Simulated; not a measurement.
# Pd2F6Tl2, LDA +U: a self-consistent calculation at fixed positions

Program: an electronic-structure code (development build), plane waves with its own PAW datasets. The cell is a known structure type with other elements put in, at an estimated volume. It was generated, and needn't be a real material.

## Input

Lengths are in Å, energies in eV and positions fractional. Keys for the starting density, mixing and convergence are left out.

```yaml
crystal:
  lattice:
    - [0.0, 4.30059177, 4.30059177]
    - [4.30059177, 0.0, 4.30059177]
    - [4.30059177, 4.30059177, 0.0]
  atoms:
    - { symbol: Pd, position: [0.0, 0.0, 0.0], spin: 2.0 }
    - { symbol: Pd, position: [0.5, 0.5, 0.5], spin: -2.0 }
    - { symbol: F, position: [0.75, 0.25, 0.25] }
    - { symbol: F, position: [0.25, 0.75, 0.75] }
    - { symbol: F, position: [0.25, 0.75, 0.25] }
    - { symbol: F, position: [0.75, 0.25, 0.75] }
    - { symbol: F, position: [0.25, 0.25, 0.75] }
    - { symbol: F, position: [0.75, 0.75, 0.25] }
    - { symbol: Tl, position: [0.25, 0.25, 0.25] }
    - { symbol: Tl, position: [0.75, 0.75, 0.75] }
kpoints:
  mp_grid: { grid: [4, 4, 4], shift: [0.0, 0.0, 0.0] }
magnetization:
  spin_polarized: true
scf:
  occupations: { method: fermi_dirac }
hamiltonian:
  pseudopotentials: { kind: paw }
  xc: lda
  hubbard:
    projectors: all-electron-ortho-atomic
    sites: [{ species: Pd, l: d, u_eff: 3.26 }]
basis:
  ecutwfc: 420
```

## Result

- Free energy: -40739.3468 eV per cell, -4073.9347 eV per atom (its zero depends on the PAW datasets)
- Energy extrapolated to zero smearing: -40739.3468 eV per cell
- Valence electrons: 104
- k-points at the start of the run: 8
- Spin: collinear
- Total spin moment of the cell: about 0.0 μB

Electrons near each atom are the smooth valence density's integral over a sphere (radii in Å: Pd 1.40, F 0.96, Tl 1.40). The spheres may overlap, only waves up to 11 Å⁻¹ are summed, and the values aren't ionic charges. The spin moments are the program's own, from other spheres that don't overlap.

| Atom | Electrons | Spin moment, μB |
|---|---|---|
| Pd 1 | 17.05 | 1.19 |
| Pd 2 | 17.05 | -1.19 |
| F 3 | 6.64 | 0.00 |
| F 4 | 6.64 | 0.00 |
| F 5 | 6.64 | 0.00 |
| F 6 | 6.64 | 0.00 |
| F 7 | 6.64 | 0.00 |
| F 8 | 6.64 | 0.00 |
| Tl 9 | 11.07 | 0.00 |
| Tl 10 | 11.07 | 0.00 |

Long-wave Fourier components of the smooth valence density, as its integral over the cell times exp(-iG·r), in electrons:

| h k l | d, Å | Re | Im |
|---|---|---|---|
| 0 1 1 | 4.301 | 22.4 | 0.00 |
| 1 0 1 | 4.301 | 22.4 | 0.00 |
| 1 1 0 | 4.301 | 22.4 | 0.00 |
| 1 2 1 | 3.041 | 26.2 | 0.00 |
| 2 1 1 | 3.041 | 26.2 | 0.00 |
| 0 1 -1 | 3.041 | 26.2 | 0.00 |
| 1 0 -1 | 3.041 | 26.2 | 0.00 |
| 1 1 2 | 3.041 | 26.2 | 0.00 |
| 1 -1 0 | 3.041 | 26.2 | 0.00 |
| 0 0 2 | 2.483 | -20.5 | 0.00 |
| 0 2 0 | 2.483 | -20.5 | 0.00 |
| 2 0 0 | 2.483 | -20.5 | 0.00 |
| 2 2 2 | 2.483 | -20.5 | 0.00 |
| 0 2 2 | 2.150 | 50.7 | 0.00 |

This state isn't known to be the ground state.
